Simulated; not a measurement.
# P2Fe2Y, a composed functional: a self-consistent calculation at fixed positions

Program: an electronic-structure code (development build), plane waves with its own PAW datasets. The cell is a known structure type with other elements put in, at an estimated volume. It was generated, and needn't be a real material.

## Input

Lengths are in Å, energies in eV and positions fractional. Keys for the starting density, mixing and convergence are left out.

```yaml
crystal:
  lattice:
    - [0.0, 3.904481, 0.0]
    - [3.904481, 0.0, 0.0]
    - [1.95224, 1.95224, -5.056581]
  atoms:
    - { symbol: P, position: [0.3643, 0.3643, 0.2714] }
    - { symbol: P, position: [0.6357, 0.6357, 0.7286] }
    - { symbol: Fe, position: [0.75, 0.25, 0.5] }
    - { symbol: Fe, position: [0.25, 0.75, 0.5] }
    - { symbol: "Y", position: [0.0, 0.0, 0.0] }
kpoints:
  mp_grid: { grid: [3, 3, 2], shift: [0, 0, 0] }
magnetization:
  spin_polarized: false
scf:
  occupations: { method: fermi_dirac }
hamiltonian:
  pseudopotentials: { kind: paw }
  xc: { preset: r2scan0, exx: 0.204 }
basis:
  ecutwfc: 500
```

## Result

The hybrid ran on the mesh above. Its free energy and density were then corrected to a 5×5×4 mesh, by adding the change that an r2SCAN run showed between the two meshes.

- Free energy: -14347.3288 eV per cell, -2869.4658 eV per atom (its zero depends on the PAW datasets)
- Valence electrons: 53
- k-points at the start of the run: 8
- Spin: not polarised

Electrons near each atom are the smooth valence density's integral over a sphere (radii in Å: P 1.39, Fe 1.40, Y 1.40). The spheres may overlap, only waves up to 11 Å⁻¹ are summed, and the values aren't ionic charges.

| Atom | Electrons |
|---|---|
| P 1 | 4.96 |
| P 2 | 4.96 |
| Fe 3 | 16.29 |
| Fe 4 | 16.29 |
| Y 5 | 8.77 |

Long-wave Fourier components of the smooth valence density, as its integral over the cell times exp(-iG·r), in electrons:

| h k l | d, Å | Re | Im |
|---|---|---|---|
| 0 0 1 | 5.057 | -21.2 | 0.00 |
| 0 1 0 | 3.642 | 3.09 | 0.00 |
| 0 1 1 | 3.642 | 3.09 | 0.00 |
| 1 0 0 | 3.642 | 3.09 | 0.00 |
| 1 0 1 | 3.642 | 3.09 | 0.00 |
| 1 1 1 | 2.761 | -14.4 | 0.00 |
| 1 -1 0 | 2.761 | -14.4 | 0.00 |
| 0 1 2 | 2.552 | 6.11 | 0.00 |
| 1 0 2 | 2.552 | 6.11 | 0.00 |
| 0 1 -1 | 2.552 | 6.10 | 0.00 |
| 1 0 -1 | 2.552 | 6.10 | 0.00 |
| 0 0 2 | 2.528 | 22.4 | 0.00 |
| 1 1 2 | 2.423 | 23.5 | 0.00 |
| 1 -1 1 | 2.423 | 23.5 | 0.00 |

This state isn't known to be the ground state.
